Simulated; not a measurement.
# Mo6ZrBr8, a composed functional: a self-consistent calculation at fixed positions

Program: an electronic-structure code (development build), plane waves with its own PAW datasets. The cell is a known structure type with other elements put in, then strained and with its atoms displaced. It was generated, and needn't be a real material.

## Input

Lengths are in Å, energies in eV and positions fractional. Keys for the starting density, mixing and convergence are left out.

```yaml
crystal:
  lattice:
    - [4.963318, 2.864996, 4.048081]
    - [-4.962617, 2.864169, 4.047808]
    - [-0.000366, -5.726999, 4.046412]
  atoms:
    - { symbol: Mo, position: [0.427813, 0.562899, 0.246039] }
    - { symbol: Mo, position: [0.227462, 0.446194, 0.5212] }
    - { symbol: Mo, position: [0.624035, 0.19905, 0.408474] }
    - { symbol: Mo, position: [0.596147, 0.474714, 0.744062] }
    - { symbol: Mo, position: [0.745375, 0.611027, 0.426694] }
    - { symbol: Mo, position: [0.425679, 0.77662, 0.618246] }
    - { symbol: Zr, position: [0.000486, 0.00809, 0.955001] }
    - { symbol: Br, position: [0.764729, 0.374017, 0.122414] }
    - { symbol: Br, position: [0.119077, 0.720025, 0.371836] }
    - { symbol: Br, position: [0.334643, 0.101105, 0.716886] }
    - { symbol: Br, position: [0.200233, 0.593137, 0.899607] }
    - { symbol: Br, position: [0.851357, 0.257429, 0.650363] }
    - { symbol: Br, position: [0.604727, 0.89014, 0.290179] }
    - { symbol: Br, position: [0.216501, 0.211169, 0.20308] }
    - { symbol: Br, position: [0.800555, 0.717119, 0.813306] }
kpoints:
  mp_grid: { grid: [3, 3, 3], shift: [0.5, 0.5, 0.5] }
magnetization:
  spin_polarized: false
scf:
  occupations: { method: fermi_dirac }
  lower_state_search: "off"
hamiltonian:
  pseudopotentials: { kind: paw }
  xc: { exchange: rpbe, correlation: pbe }
basis:
  ecutwfc: 420
```

## Result

- Free energy: -56276.2038 eV per cell, -3751.7469 eV per atom (its zero depends on the PAW datasets)
- Energy extrapolated to zero smearing: -56275.9218 eV per cell
- Valence electrons: 152
- k-points at the start of the run: 14
- Spin: not polarised

Electrons near each atom are the smooth valence density's integral over a sphere (radii in Å: Mo 1.40, Zr 1.40, Br 1.40). The spheres may overlap, only waves up to 11 Å⁻¹ are summed, and the values aren't ionic charges.

| Atom | Electrons |
|---|---|
| Mo 1 | 12.72 |
| Mo 2 | 12.76 |
| Mo 3 | 12.81 |
| Mo 4 | 12.92 |
| Mo 5 | 12.82 |
| Mo 6 | 12.69 |
| Zr 7 | 9.91 |
| Br 8 | 6.19 |
| Br 9 | 6.40 |
| Br 10 | 6.21 |
| Br 11 | 6.10 |
| Br 12 | 6.39 |
| Br 13 | 6.53 |
| Br 14 | 6.15 |
| Br 15 | 6.42 |

Long-wave Fourier components of the smooth valence density, as its integral over the cell times exp(-iG·r), in electrons:

| h k l | d, Å | Re | Im |
|---|---|---|---|
| 1 0 0 | 7.016 | -24.1 | 4.16 |
| 0 1 0 | 7.015 | -29.7 | 5.80 |
| 0 0 1 | 7.012 | -30.6 | 0.36 |
| 1 -1 0 | 4.963 | 10.2 | 4.54 |
| 1 0 -1 | 4.961 | 19.7 | -5.47 |
| 0 1 -1 | 4.961 | 18.7 | -4.79 |
| 1 1 0 | 4.959 | 18.2 | -5.88 |
| 0 1 1 | 4.958 | 12.4 | -0.67 |
| 1 0 1 | 4.958 | 22.6 | 1.32 |
| 1 -1 -1 | 4.051 | 8.70 | -6.36 |
| 1 -1 1 | 4.051 | 17.8 | -3.24 |
| 1 1 -1 | 4.050 | -1.26 | -5.22 |
| 1 1 1 | 4.047 | 20.4 | 0.44 |
| 2 0 0 | 3.508 | -10.8 | -7.48 |

This state isn't known to be the ground state.
